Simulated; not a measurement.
# Mo2Al2B2, PBE: a self-consistent calculation at fixed positions

Program: an electronic-structure code (development build), plane waves with its own PAW datasets. The cell is strained, with displaced atoms. It was generated, and needn't be a real material.

## Input

Lengths are in Å, energies in eV and positions fractional. Keys for the starting density, mixing and convergence are left out.

```yaml
crystal:
  lattice:
    - [3.233045, 0.06791, 0.097038]
    - [1.468682, -6.915346, 0.016242]
    - [-0.093715, -0.014319, -3.142294]
  atoms:
    - { symbol: Mo, position: [0.064869, 0.830456, 0.75632] }
    - { symbol: Mo, position: [0.966968, 0.207278, 0.296242] }
    - { symbol: Al, position: [0.305896, 0.381735, 0.740175] }
    - { symbol: Al, position: [0.659981, 0.611696, 0.244531] }
    - { symbol: B, position: [0.448257, 0.087022, 0.773785] }
    - { symbol: B, position: [0.568221, 0.917861, 0.13655] }
kpoints:
  mp_grid: { grid: [6, 3, 6], shift: [0.5, 0.5, 0.0] }
magnetization:
  spin_polarized: false
scf:
  occupations: { method: fermi_dirac }
  lower_state_search: "off"
hamiltonian:
  pseudopotentials: { kind: paw }
  xc: pbe
basis:
  ecutwfc: 420
```

## Result

- Free energy: -11299.0401 eV per cell, -1883.1733 eV per atom (its zero depends on the PAW datasets)
- Energy extrapolated to zero smearing: -11299.0182 eV per cell
- Valence electrons: 40
- k-points at the start of the run: 54
- Spin: not polarised

Electrons near each atom are the smooth valence density's integral over a sphere (radii in Å: Mo 1.40, Al 1.40, B 1.15). The spheres may overlap, only waves up to 11 Å⁻¹ are summed, and the values aren't ionic charges.

| Atom | Electrons |
|---|---|
| Mo 1 | 13.06 |
| Mo 2 | 13.08 |
| Al 3 | 2.95 |
| Al 4 | 2.52 |
| B 5 | 3.33 |
| B 6 | 3.38 |

Long-wave Fourier components of the smooth valence density, as the integral over the cell of the density times exp(-iG·r), in electrons:

| h k l | d, Å | Re | Im |
|---|---|---|---|
| 0 1 0 | 6.944 | 10.3 | -1.27 |
| 0 2 0 | 3.472 | -10.6 | 2.99 |
| 1 0 0 | 3.172 | 12.2 | -1.55 |
| 0 0 1 | 3.138 | -0.80 | 0.69 |
| 1 1 0 | 3.114 | 6.74 | -2.12 |
| 0 1 1 | 2.868 | -11.0 | 4.75 |
| 0 1 -1 | 2.852 | 12.0 | 0.77 |
| 1 -1 0 | 2.701 | 0.26 | 0.17 |
| 1 2 0 | 2.597 | -7.15 | 2.32 |
| 0 2 1 | 2.337 | -4.61 | 3.12 |
| 0 2 -1 | 2.320 | 7.77 | -0.30 |
| 0 3 0 | 2.315 | -9.45 | 3.54 |
| 1 0 -1 | 2.301 | -5.93 | 0.18 |
| 1 1 -1 | 2.275 | 6.97 | -0.17 |

This state isn't known to be the ground state.
